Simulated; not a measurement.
# Cu4Si4Ce4, PBE: a self-consistent calculation at fixed positions

Program: an electronic-structure code (development build), plane waves with its own PAW datasets. The cell is strained, with displaced atoms. It was generated, and needn't be a real material.

## Input

Lengths are in Å, energies in eV and positions fractional. Keys for the starting density, mixing and convergence are left out.

```yaml
crystal:
  lattice:
    - [6.222647, 3.520056, 0.02516]
    - [-2.137216, 3.629175, 0.018964]
    - [4.185773, -0.009904, 8.079501]
  atoms:
    - { symbol: Cu, position: [0.310622, 0.38503, 0.758856] }
    - { symbol: Cu, position: [0.805795, 0.867917, 0.730611] }
    - { symbol: Cu, position: [0.196612, 0.158579, 0.241187] }
    - { symbol: Cu, position: [0.697891, 0.64957, 0.250191] }
    - { symbol: Si, position: [0.062291, 0.616976, 0.25056] }
    - { symbol: Si, position: [0.53821, 0.136712, 0.256995] }
    - { symbol: Si, position: [0.449846, 0.868942, 0.746152] }
    - { symbol: Si, position: [0.972982, 0.363223, 0.747159] }
    - { symbol: Ce, position: [0.014506, 0.034088, 0.019386] }
    - { symbol: Ce, position: [0.500031, 0.519507, 0.990599] }
    - { symbol: Ce, position: [0.254013, 0.796048, 0.516655] }
    - { symbol: Ce, position: [0.759888, 0.272578, 0.480642] }
kpoints:
  mp_grid: { grid: [3, 5, 3], shift: [0.0, 0.5, 0.5] }
magnetization:
  spin_polarized: false
scf:
  occupations: { method: fermi_dirac }
  lower_state_search: "off"
hamiltonian:
  pseudopotentials: { kind: paw }
  xc: pbe
basis:
  ecutwfc: 420
```

## Result

- Free energy: -55352.3462 eV per cell, -4612.6955 eV per atom (its zero depends on the PAW datasets)
- Energy extrapolated to zero smearing: -55351.8980 eV per cell
- Valence electrons: 140
- k-points at the start of the run: 23
- Spin: not polarised

Electrons near each atom are the smooth valence density's integral over a sphere (radii in Å: Cu 1.40, Si 1.40, Ce 1.40). The spheres may overlap, only waves up to 11 Å⁻¹ are summed, and the values aren't ionic charges.

| Atom | Electrons |
|---|---|
| Cu 1 | 18.86 |
| Cu 2 | 18.64 |
| Cu 3 | 18.89 |
| Cu 4 | 18.70 |
| Si 5 | 3.62 |
| Si 6 | 3.43 |
| Si 7 | 3.54 |
| Si 8 | 3.37 |
| Ce 9 | 9.34 |
| Ce 10 | 9.32 |
| Ce 11 | 9.34 |
| Ce 12 | 9.34 |

Long-wave Fourier components of the smooth valence density, as its integral over the cell times exp(-iG·r), in electrons:

| h k l | d, Å | Re | Im |
|---|---|---|---|
| 0 0 1 | 8.076 | -0.49 | -0.95 |
| 1 0 1 | 6.554 | 0.95 | -7.01 |
| 1 0 0 | 6.520 | -0.09 | -1.57 |
| 1 0 2 | 4.315 | 0.75 | -5.39 |
| 1 0 -1 | 4.286 | -2.50 | -2.47 |
| 0 1 0 | 4.084 | -1.24 | -0.36 |
| 0 1 -1 | 4.066 | 0.86 | -2.05 |
| 0 0 2 | 4.038 | -45.8 | -4.50 |
| 1 -1 1 | 3.656 | -1.11 | 1.21 |
| 1 1 0 | 3.601 | -11.2 | -2.11 |
| 2 0 1 | 3.574 | -20.3 | -1.78 |
| 1 -1 0 | 3.336 | 52.2 | 4.33 |
| 0 1 1 | 3.332 | -5.42 | -3.92 |
| 1 -1 2 | 3.325 | -50.9 | -9.54 |

This state isn't known to be the ground state.
